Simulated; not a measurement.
# O2Gd2Se, r2SCAN: a self-consistent calculation at fixed positions

Program: an electronic-structure code (development build), plane waves with its own PAW datasets. The cell is a slab in vacuum. It was generated, and needn't be a real material.

## Input

Lengths are in Å, energies in eV and positions fractional. Keys for the starting density, mixing and convergence are left out.

```yaml
crystal:
  lattice:
    - [6.955468, 0.0, 0.0]
    - [0.008689, 4.000867, 0.0]
    - [0.0, 0.0, 19.82251012]
  atoms:
    - { symbol: O, position: [0.360803, 0.355981, 0.42880543] }
    - { symbol: O, position: [0.621529, 0.961579, 0.49980118] }
    - { symbol: Gd, position: [0.259657, 0.825933, 0.49313839], spin: 7.0 }
    - { symbol: Gd, position: [0.758035, 0.498488, 0.43049186], spin: 7.0 }
    - { symbol: Se, position: [0.981095, 0.286831, 0.57119457] }
kpoints:
  mp_grid: { grid: [3, 5, 1], shift: [0.0, 0.0, 0.0] }
magnetization:
  spin_polarized: true
scf:
  occupations: { method: fermi_dirac }
hamiltonian:
  pseudopotentials: { kind: paw }
  xc: r2scan
efield:
  axis: 3
  dipole_correction: true
basis:
  ecutwfc: 500
```

## Result

- Free energy: -25309.3108 eV per cell, -5061.8622 eV per atom (its zero depends on the PAW datasets)
- Energy extrapolated to zero smearing: -25309.2611 eV per cell
- Valence electrons: 64
- k-points at the start of the run: 8
- Spin: collinear
- Total spin moment of the cell: about 14.1 μB

Electrons near each atom are the smooth valence density's integral over a sphere (radii in Å: O 0.95, Gd 1.40, Se 1.40). The spheres may overlap, only waves up to 11 Å⁻¹ are summed, and the values aren't ionic charges. The spin moments are the program's own, from other spheres that don't overlap.

| Atom | Electrons | Spin moment, μB |
|---|---|---|
| O 1 | 5.51 | -0.11 |
| O 2 | 5.46 | -0.23 |
| Gd 3 | 15.46 | 6.91 |
| Gd 4 | 15.42 | 7.02 |
| Se 5 | 14.77 | -0.35 |

Long-wave Fourier components of the smooth valence density, as its integral over the cell times exp(-iG·r), in electrons:

| h k l | d, Å | Re | Im |
|---|---|---|---|
| 0 0 1 | 19.823 | -59.3 | -3.87 |
| 0 0 2 | 9.911 | 46.8 | 6.82 |
| 1 0 0 | 6.955 | 6.54 | 1.19 |
| 0 0 3 | 6.607 | -29.9 | -8.33 |
| 1 0 1 | 6.563 | -2.41 | 7.64 |
| 1 0 -1 | 6.563 | -8.23 | -7.82 |
| 1 0 2 | 5.693 | -2.93 | -16.4 |
| 1 0 -2 | 5.693 | 7.03 | 10.7 |
| 0 0 4 | 4.956 | 12.9 | 8.35 |
| 1 0 3 | 4.790 | 7.97 | 22.9 |
| 1 0 -3 | 4.790 | -3.38 | -9.55 |
| 1 0 4 | 4.036 | -11.4 | -25.8 |
| 1 0 -4 | 4.036 | -1.62 | 4.97 |
| 0 1 0 | 4.001 | -7.83 | -4.36 |

This state isn't known to be the ground state.
